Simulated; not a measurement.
# NaS2, r2SCAN: a self-consistent calculation at fixed positions

Program: an electronic-structure code (development build), plane waves with its own PAW datasets. The cell is a crystal's, with a point defect. It was generated, and needn't be a real material.

## Input

Lengths are in Å, energies in eV and positions fractional. Keys for the starting density, mixing and convergence are left out.

```yaml
crystal:
  lattice:
    - [3.596742, -0.010687, -0.031852]
    - [-1.807627, 3.050859, 0.01339]
    - [-1.859274, 1.0152, 6.362383]
  atoms:
    - { symbol: Na, position: [0.499436, 0.481856, 0.483913] }
    - { symbol: S, position: [0.262839, 0.709374, 0.849001] }
    - { symbol: S, position: [0.716814, 0.177721, 0.234554] }
kpoints:
  mp_grid: { grid: [6, 6, 3], shift: [0.5, 0.0, 0.0] }
magnetization:
  spin_polarized: false
scf:
  occupations: { method: fermi_dirac, width: 0.0194 }
  lower_state_search: "off"
hamiltonian:
  pseudopotentials: { kind: paw }
  xc: r2scan
basis:
  ecutwfc: 500
```

## Result

- Free energy: -3298.3917 eV per cell, -1099.4639 eV per atom (its zero depends on the PAW datasets)
- Energy extrapolated to zero smearing: -3298.3889 eV per cell
- Valence electrons: 21
- k-points at the start of the run: 54
- Spin: not polarised

Electrons near each atom are the smooth valence density's integral over a sphere (radii in Å: Na 1.40, S 1.32). The spheres may overlap, only waves up to 11 Å⁻¹ are summed, and the values aren't ionic charges.

| Atom | Electrons |
|---|---|
| Na 1 | 8.43 |
| S 2 | 4.79 |
| S 3 | 4.96 |

Long-wave Fourier components of the smooth valence density, as its integral over the cell times exp(-iG·r), in electrons:

| h k l | d, Å | Re | Im |
|---|---|---|---|
| 0 0 1 | 6.346 | -4.70 | -1.79 |
| 0 0 2 | 3.173 | 2.95 | 3.49 |
| 1 -1 -1 | 3.072 | -8.18 | 1.41 |
| 1 0 0 | 3.041 | -7.41 | -0.02 |
| 0 1 0 | 3.008 | -6.09 | -0.61 |
| 1 0 -1 | 2.952 | 2.07 | -2.18 |
| 1 -1 0 | 2.939 | 1.99 | 0.66 |
| 0 1 1 | 2.899 | 2.15 | 1.00 |
| 1 -1 -2 | 2.618 | 8.92 | -1.24 |
| 1 0 1 | 2.572 | 9.36 | 0.01 |
| 0 1 -1 | 2.567 | 8.98 | 2.08 |
| 1 0 -2 | 2.418 | -7.20 | 0.27 |
| 1 -1 1 | 2.389 | -6.88 | 0.66 |
| 0 1 2 | 2.376 | -7.75 | -1.48 |

This state isn't known to be the ground state.
